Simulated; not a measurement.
# Mg3Tb, r2SCAN: a self-consistent calculation at fixed positions

Program: an electronic-structure code (development build), plane waves with its own PAW datasets. The cell is strained, with displaced atoms. It was generated, and needn't be a real material.

## Input

Lengths are in Å, energies in eV and positions fractional. Keys for the starting density, mixing and convergence are left out.

```yaml
crystal:
  lattice:
    - [0.006108, 3.621914, 3.620111]
    - [3.61713, 0.007562, 3.618657]
    - [3.611277, 3.614606, 0.013415]
  atoms:
    - { symbol: Mg, position: [0.526994, 0.549158, 0.462754] }
    - { symbol: Tb, position: [0.019136, 0.029485, 0.920325] }
    - { symbol: Mg, position: [0.320581, 0.145161, 0.320682] }
    - { symbol: Mg, position: [0.80785, 0.830804, 0.653729] }
kpoints:
  mp_grid: { grid: [4, 4, 4], shift: [0.5, 0.5, 0.5] }
magnetization:
  spin_polarized: false
scf:
  occupations: { method: fermi_dirac }
  lower_state_search: standard
hamiltonian:
  pseudopotentials: { kind: paw }
  xc: r2scan
basis:
  ecutwfc: 500
```

## Result

- Free energy: -15729.2592 eV per cell, -3932.3148 eV per atom (its zero depends on the PAW datasets)
- Energy extrapolated to zero smearing: -15729.1726 eV per cell
- Valence electrons: 49
- k-points at the start of the run: 32
- Spin: not polarised

Electrons near each atom are the smooth valence density's integral over a sphere (radii in Å: Mg 1.40, Tb 1.40). The spheres may overlap, only waves up to 11 Å⁻¹ are summed, and the values aren't ionic charges.

| Atom | Electrons |
|---|---|
| Mg 1 | 8.96 |
| Tb 2 | 16.91 |
| Mg 3 | 9.15 |
| Mg 4 | 9.03 |

Long-wave Fourier components of the smooth valence density, as its integral over the cell times exp(-iG·r), in electrons:

| h k l | d, Å | Re | Im |
|---|---|---|---|
| 1 1 1 | 4.182 | 5.73 | 4.84 |
| 1 0 0 | 4.173 | 5.51 | -0.08 |
| 0 1 0 | 4.170 | 15.2 | 0.55 |
| 0 0 1 | 4.161 | -3.57 | 4.31 |
| 1 0 1 | 3.615 | 7.54 | 9.53 |
| 1 1 0 | 3.613 | 6.88 | -3.26 |
| 0 1 1 | 3.611 | 4.95 | 1.15 |
| 2 1 1 | 2.560 | 26.5 | -9.78 |
| 1 2 1 | 2.558 | 26.3 | -5.17 |
| 1 1 2 | 2.555 | 25.5 | 4.45 |
| 1 -1 0 | 2.555 | 26.0 | -3.30 |
| 0 1 -1 | 2.550 | 19.2 | -9.85 |
| 1 0 -1 | 2.550 | 24.4 | -13.8 |
| 2 2 1 | 2.183 | 9.48 | -0.46 |

This state isn't known to be the ground state.
